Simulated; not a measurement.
# Tb8Mg8, PBE: a self-consistent calculation at fixed positions

Program: an electronic-structure code (development build), plane waves with its own PAW datasets. The cell is a slab in vacuum. It was generated, and needn't be a real material.

## Input

Lengths are in Å, energies in eV and positions fractional. Keys for the starting density, mixing and convergence are left out.

```yaml
crystal:
  lattice:
    - [3.959258, 0.0, 0.0]
    - [-0.0014, 3.690942, 0.0]
    - [0.0, 0.0, 41.264791]
  atoms:
    - { symbol: Tb, position: [0.954751, 0.016744, 0.022605] }
    - { symbol: Tb, position: [0.064007, 0.022132, 0.125247] }
    - { symbol: Tb, position: [0.968808, 0.929494, 0.210203] }
    - { symbol: Tb, position: [0.040159, 0.948804, 0.312586] }
    - { symbol: Tb, position: [0.201145, 0.982327, 0.416311] }
    - { symbol: Tb, position: [0.224939, 0.937901, 0.506693] }
    - { symbol: Tb, position: [0.371613, 0.949028, 0.601017] }
    - { symbol: Tb, position: [0.379993, 0.994091, 0.694529] }
    - { symbol: Mg, position: [0.446744, 0.420831, 0.073007] }
    - { symbol: Mg, position: [0.568866, 0.51463, 0.1661] }
    - { symbol: Mg, position: [0.669633, 0.59819, 0.271631] }
    - { symbol: Mg, position: [0.682541, 0.509802, 0.371921] }
    - { symbol: Mg, position: [0.799419, 0.629474, 0.458535] }
    - { symbol: Mg, position: [0.794421, 0.505797, 0.556413] }
    - { symbol: Mg, position: [0.736443, 0.574767, 0.657989] }
    - { symbol: Mg, position: [0.862562, 0.591264, 0.749882] }
kpoints:
  mp_grid: { grid: [5, 5, 1], shift: [0.0, 0.5, 0.0] }
magnetization:
  spin_polarized: false
scf:
  occupations: { method: fermi_dirac }
  lower_state_search: "off"
hamiltonian:
  pseudopotentials: { kind: paw }
  xc: pbe
basis:
  ecutwfc: 420
```

## Result

- Free energy: -94895.8755 eV per cell, -5930.9922 eV per atom (its zero depends on the PAW datasets)
- Energy extrapolated to zero smearing: -94892.4380 eV per cell
- Valence electrons: 232
- k-points at the start of the run: 13
- Spin: not polarised

Electrons near each atom are the smooth valence density's integral over a sphere (radii in Å: Tb 1.40, Mg 1.40). The spheres may overlap, only waves up to 11 Å⁻¹ are summed, and the values aren't ionic charges.

| Atom | Electrons |
|---|---|
| Tb 1 | 16.81 |
| Tb 2 | 16.88 |
| Tb 3 | 16.86 |
| Tb 4 | 16.89 |
| Tb 5 | 16.92 |
| Tb 6 | 16.87 |
| Tb 7 | 16.84 |
| Tb 8 | 16.93 |
| Mg 9 | 8.90 |
| Mg 10 | 9.05 |
| Mg 11 | 9.02 |
| Mg 12 | 8.89 |
| Mg 13 | 9.06 |
| Mg 14 | 8.96 |
| Mg 15 | 9.07 |
| Mg 16 | 8.72 |

Long-wave Fourier components of the smooth valence density, as its integral over the cell times exp(-iG·r), in electrons:

| h k l | d, Å | Re | Im |
|---|---|---|---|
| 0 0 1 | 41.265 | -46.2 | -42.5 |
| 0 0 2 | 20.632 | 0.83 | -49.5 |
| 0 0 3 | 13.755 | 13.2 | -21.8 |
| 0 0 4 | 10.316 | 4.36 | 6.78 |
| 0 0 5 | 8.253 | -4.83 | -4.75 |
| 0 0 6 | 6.878 | 6.91 | -10.9 |
| 0 0 7 | 5.895 | 22.2 | -13.4 |
| 0 0 8 | 5.158 | -5.69 | -12.3 |
| 0 0 9 | 4.585 | 1.02 | -1.62 |
| 0 0 10 | 4.127 | 32.8 | -19.0 |
| 1 0 0 | 3.959 | 26.8 | -4.60 |
| 1 0 1 | 3.941 | 19.5 | -20.5 |
| 1 0 -1 | 3.941 | 8.50 | 46.1 |
| 1 0 2 | 3.888 | -3.44 | -5.14 |

This state isn't known to be the ground state.
